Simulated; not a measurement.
# Sb3CuHf2, HSE06: a self-consistent calculation at fixed positions

Program: an electronic-structure code (development build), plane waves with its own PAW datasets. The cell matches entry 1526691 of the Crystallography Open Database, at 1.032 times its volume per atom.

## Input

Lengths are in Å, energies in eV and positions fractional. Keys for the starting density, mixing and convergence are left out.

```yaml
crystal:
  lattice:
    - [3.96291, 0.0, 0.0]
    - [0.0, 3.96291, 0.0]
    - [0.0, 0.0, 8.685237]
  atoms:
    - { symbol: Sb, position: [0.5, 0.5, 0.0] }
    - { symbol: Cu, position: [0.0, 0.0, 0.0] }
    - { symbol: Hf, position: [0.0, 0.5, 0.734] }
    - { symbol: Hf, position: [0.5, 0.0, 0.266] }
    - { symbol: Sb, position: [0.0, 0.5, 0.382] }
    - { symbol: Sb, position: [0.5, 0.0, 0.618] }
kpoints:
  mp_grid: { grid: [3, 3, 1], shift: [0, 0, 0] }
magnetization:
  spin_polarized: false
scf:
  occupations: { method: fermi_dirac, width: 0.0244 }
hamiltonian:
  pseudopotentials: { kind: paw }
  xc: hse06
basis:
  ecutwfc: 420
```

## Result

The hybrid ran on the mesh above. Its free energy and density were then corrected to a 5×5×2 mesh, by adding the change that a PBE run showed between the two meshes.

- Free energy: -57536.2710 eV per cell, -9589.3785 eV per atom (its zero depends on the PAW datasets)
- Valence electrons: 116
- k-points at the start of the run: 3
- Spin: not polarised

Electrons near each atom are the smooth valence density's integral over a sphere (radii in Å: Sb 1.40, Cu 1.40, Hf 1.40). The spheres may overlap, only waves up to 11 Å⁻¹ are summed, and the values aren't ionic charges.

| Atom | Electrons |
|---|---|
| Sb 1 | 13.23 |
| Cu 2 | 18.41 |
| Hf 3 | 23.81 |
| Hf 4 | 23.81 |
| Sb 5 | 13.23 |
| Sb 6 | 13.23 |

Long-wave Fourier components of the smooth valence density, as its integral over the cell times exp(-iG·r), in electrons:

| h k l | d, Å | Re | Im |
|---|---|---|---|
| 0 0 1 | 8.685 | 6.77 | 0.00 |
| 0 0 2 | 4.343 | -11.1 | 0.00 |
| 0 1 0 | 3.963 | 5.26 | 0.00 |
| 1 0 0 | 3.963 | 5.26 | 0.00 |
| 0 1 1 | 3.605 | 5.47 | -24.5 |
| 0 1 -1 | 3.605 | 5.47 | 24.5 |
| 1 0 1 | 3.605 | 5.47 | 24.5 |
| 1 0 -1 | 3.605 | 5.47 | -24.5 |
| 0 1 2 | 2.927 | 5.77 | -10.5 |
| 0 1 -2 | 2.927 | 5.77 | 10.5 |
| 1 0 2 | 2.927 | 5.77 | 10.5 |
| 1 0 -2 | 2.927 | 5.77 | -10.5 |
| 0 0 3 | 2.895 | 43.6 | 0.00 |
| 1 1 0 | 2.802 | -27.2 | 0.00 |

This state isn't known to be the ground state.
